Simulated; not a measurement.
# GeS4SrLi2, PBE: a self-consistent calculation at fixed positions

Program: an electronic-structure code (development build), plane waves with its own PAW datasets. The cell is strained, with displaced atoms. It was generated, and needn't be a real material.

## Input

Lengths are in Å, energies in eV and positions fractional. Keys for the starting density, mixing and convergence are left out.

```yaml
crystal:
  lattice:
    - [-3.172187, 3.292095, 3.789621]
    - [3.129213, -3.287986, 3.749883]
    - [3.218883, 3.334683, -3.786154]
  atoms:
    - { symbol: Ge, position: [0.474156, 0.479824, 0.995331] }
    - { symbol: S, position: [0.118229, 0.580213, 0.995141] }
    - { symbol: S, position: [0.427544, 0.477087, 0.597658] }
    - { symbol: S, position: [0.571165, 0.145753, 0.019767] }
    - { symbol: S, position: [0.869327, 0.866426, 0.415794] }
    - { symbol: Sr, position: [0.00272, 0.979852, 0.025675] }
    - { symbol: Li, position: [0.765498, 0.262859, 0.510304] }
    - { symbol: Li, position: [0.307266, 0.738582, 0.49027] }
kpoints:
  mp_grid: { grid: [4, 4, 4], shift: [0.5, 0.5, 0.0] }
magnetization:
  spin_polarized: false
scf:
  occupations: { method: fermi_dirac, width: 0.0469 }
  lower_state_search: "off"
hamiltonian:
  pseudopotentials: { kind: paw }
  xc: pbe
basis:
  ecutwfc: 420
```

## Result

- Free energy: -11865.3189 eV per cell, -1483.1649 eV per atom (its zero depends on the PAW datasets)
- Energy extrapolated to zero smearing: -11865.3189 eV per cell
- Valence electrons: 54
- k-points at the start of the run: 32
- Spin: not polarised

Electrons near each atom are the smooth valence density's integral over a sphere (radii in Å: Ge 1.40, S 1.32, Sr 1.40, Li 1.40). The spheres may overlap, only waves up to 11 Å⁻¹ are summed, and the values aren't ionic charges.

| Atom | Electrons |
|---|---|
| Ge 1 | 13.16 |
| S 2 | 5.46 |
| S 3 | 5.44 |
| S 4 | 5.41 |
| S 5 | 5.33 |
| Sr 6 | 8.13 |
| Li 7 | 2.88 |
| Li 8 | 3.16 |

Long-wave Fourier components of the smooth valence density, as its integral over the cell times exp(-iG·r), in electrons:

| h k l | d, Å | Re | Im |
|---|---|---|---|
| 1 0 0 | 4.980 | -6.81 | -1.65 |
| 0 1 -1 | 4.974 | -6.56 | 1.72 |
| 1 0 -1 | 4.883 | -6.97 | 0.21 |
| 0 1 0 | 4.829 | -7.63 | 0.76 |
| 0 0 1 | 4.617 | 15.0 | -0.86 |
| 1 -1 0 | 4.551 | 14.1 | 0.74 |
| 1 1 -1 | 3.770 | 6.86 | 5.39 |
| 1 -1 1 | 3.313 | 6.90 | -2.83 |
| 1 -1 -1 | 3.174 | 8.81 | -2.36 |
| 1 1 -2 | 2.931 | 16.5 | 12.0 |
| 2 0 -1 | 2.916 | 17.4 | -7.34 |
| 1 1 0 | 2.909 | 17.6 | 11.2 |
| 0 2 -1 | 2.890 | 15.2 | -5.00 |
| 0 1 -2 | 2.755 | -3.61 | -1.88 |

This state isn't known to be the ground state.
